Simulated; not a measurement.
# O2SNd2, PBE: a self-consistent calculation at fixed positions

Program: an electronic-structure code (development build), plane waves with its own PAW datasets. The cell is strained, with displaced atoms. It was generated, and needn't be a real material.

## Input

Lengths are in Å, energies in eV and positions fractional. Keys for the starting density, mixing and convergence are left out.

```yaml
crystal:
  lattice:
    - [3.841587, 0.020084, -0.002265]
    - [-1.9034, 3.365522, 0.023052]
    - [-0.003897, 0.043553, 6.771498]
  atoms:
    - { symbol: O, position: [0.369562, 0.70655, 0.623814] }
    - { symbol: O, position: [0.677906, 0.32533, 0.342702] }
    - { symbol: S, position: [0.95805, 0.958808, 0.000145] }
    - { symbol: Nd, position: [0.324588, 0.672477, 0.30035] }
    - { symbol: Nd, position: [0.650662, 0.300839, 0.711351] }
kpoints:
  mp_grid: { grid: [5, 5, 3], shift: [0.5, 0.5, 0.0] }
magnetization:
  spin_polarized: false
scf:
  occupations: { method: fermi_dirac }
  lower_state_search: "off"
hamiltonian:
  pseudopotentials: { kind: paw }
  xc: pbe
basis:
  ecutwfc: 420
```

## Result

- Free energy: -16705.4808 eV per cell, -3341.0962 eV per atom (its zero depends on the PAW datasets)
- Energy extrapolated to zero smearing: -16704.9860 eV per cell
- Valence electrons: 46
- k-points at the start of the run: 38
- Spin: not polarised

Electrons near each atom are the smooth valence density's integral over a sphere (radii in Å: O 0.95, S 1.32, Nd 1.40). The spheres may overlap, only waves up to 11 Å⁻¹ are summed, and the values aren't ionic charges.

| Atom | Electrons |
|---|---|
| O 1 | 5.75 |
| O 2 | 5.71 |
| S 3 | 5.35 |
| Nd 4 | 11.75 |
| Nd 5 | 11.67 |

Long-wave Fourier components of the smooth valence density, as the integral over the cell of the density times exp(-iG·r), in electrons:

| h k l | d, Å | Re | Im |
|---|---|---|---|
| 0 0 1 | 6.771 | -8.43 | -0.55 |
| 0 0 2 | 3.385 | -11.3 | 0.57 |
| 0 1 0 | 3.375 | -6.30 | 0.69 |
| 1 0 0 | 3.354 | -10.1 | 1.07 |
| 1 -1 0 | 3.324 | -10.9 | 0.32 |
| 0 1 1 | 3.036 | 11.4 | 1.31 |
| 1 0 1 | 3.012 | 2.75 | -0.06 |
| 0 1 -1 | 3.005 | 0.95 | -2.30 |
| 1 0 -1 | 2.999 | 12.8 | 2.76 |
| 1 -1 -1 | 2.993 | 3.48 | -1.62 |
| 1 -1 1 | 2.975 | 12.4 | -0.64 |
| 0 1 2 | 2.406 | 7.43 | 1.21 |
| 1 0 2 | 2.389 | 4.57 | 0.13 |
| 1 -1 -2 | 2.381 | 4.99 | 1.93 |

This state isn't known to be the ground state. Spin polarisation was switched off, and a magnetic state may lie much lower.
